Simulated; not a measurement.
# Mn2S4Cs4, r2SCAN: a self-consistent calculation at fixed positions

Program: an electronic-structure code (development build), plane waves with its own PAW datasets. The cell is strained, with displaced atoms. It was generated, and needn't be a real material.

## Input

Lengths are in Å, energies in eV and positions fractional. Keys for the starting density, mixing and convergence are left out.

```yaml
crystal:
  lattice:
    - [0.013644, -0.005435, 6.361566]
    - [7.444785, 0.006923, 0.016144]
    - [3.721857, 6.743735, -3.17855]
  atoms:
    - { symbol: Mn, position: [0.248733, 0.003976, 0.990543] }
    - { symbol: Mn, position: [0.737862, 0.988686, 0.006754] }
    - { symbol: S, position: [0.916407, 0.266517, 0.817927] }
    - { symbol: S, position: [0.096422, 0.729229, 0.18101] }
    - { symbol: S, position: [0.595893, 0.071694, 0.188462] }
    - { symbol: S, position: [0.388991, 0.917812, 0.79868] }
    - { symbol: Cs, position: [0.146453, 0.197282, 0.295788] }
    - { symbol: Cs, position: [0.854028, 0.805937, 0.693839] }
    - { symbol: Cs, position: [0.354812, 0.501507, 0.689778] }
    - { symbol: Cs, position: [0.652428, 0.512366, 0.297001] }
kpoints:
  mp_grid: { grid: [3, 3, 3], shift: [0.5, 0.5, 0.0] }
magnetization:
  spin_polarized: false
scf:
  occupations: { method: gaussian, width: 0.0271 }
  lower_state_search: "off"
hamiltonian:
  pseudopotentials: { kind: paw }
  xc: r2scan
basis:
  ecutwfc: 500
```

## Result

- Free energy: -34181.0348 eV per cell, -3418.1035 eV per atom (its zero depends on the PAW datasets)
- Energy extrapolated to zero smearing: -34181.0348 eV per cell
- Valence electrons: 90
- k-points at the start of the run: 14
- Spin: not polarised

Electrons near each atom are the smooth valence density's integral over a sphere (radii in Å: Mn 1.40, S 1.32, Cs 1.40). The spheres may overlap, only waves up to 11 Å⁻¹ are summed, and the values aren't ionic charges.

| Atom | Electrons |
|---|---|
| Mn 1 | 14.38 |
| Mn 2 | 14.29 |
| S 3 | 5.32 |
| S 4 | 5.31 |
| S 5 | 5.36 |
| S 6 | 5.33 |
| Cs 7 | 6.70 |
| Cs 8 | 6.70 |
| Cs 9 | 6.69 |
| Cs 10 | 6.70 |

Long-wave Fourier components of the smooth valence density, as its integral over the cell times exp(-iG·r), in electrons:

| h k l | d, Å | Re | Im |
|---|---|---|---|
| 0 0 1 | 6.737 | 26.5 | 0.07 |
| 0 1 1 | 6.521 | 26.2 | 0.61 |
| 0 1 0 | 6.511 | 26.3 | 1.49 |
| 1 0 -1 | 5.756 | -2.24 | -0.27 |
| 1 0 0 | 5.749 | -0.21 | -0.60 |
| 1 1 0 | 4.847 | -1.76 | -0.92 |
| 1 -1 -1 | 4.826 | -2.04 | -0.03 |
| 1 1 -1 | 3.935 | -1.61 | -1.33 |
| 1 1 1 | 3.934 | -2.04 | 0.54 |
| 1 -1 -2 | 3.928 | -3.48 | 0.06 |
| 1 -1 0 | 3.919 | 2.14 | 0.37 |
| 0 1 2 | 3.849 | 31.6 | 0.60 |
| 0 1 -1 | 3.843 | 31.3 | -0.24 |
| 0 2 1 | 3.722 | 7.95 | 0.81 |

This state isn't known to be the ground state.
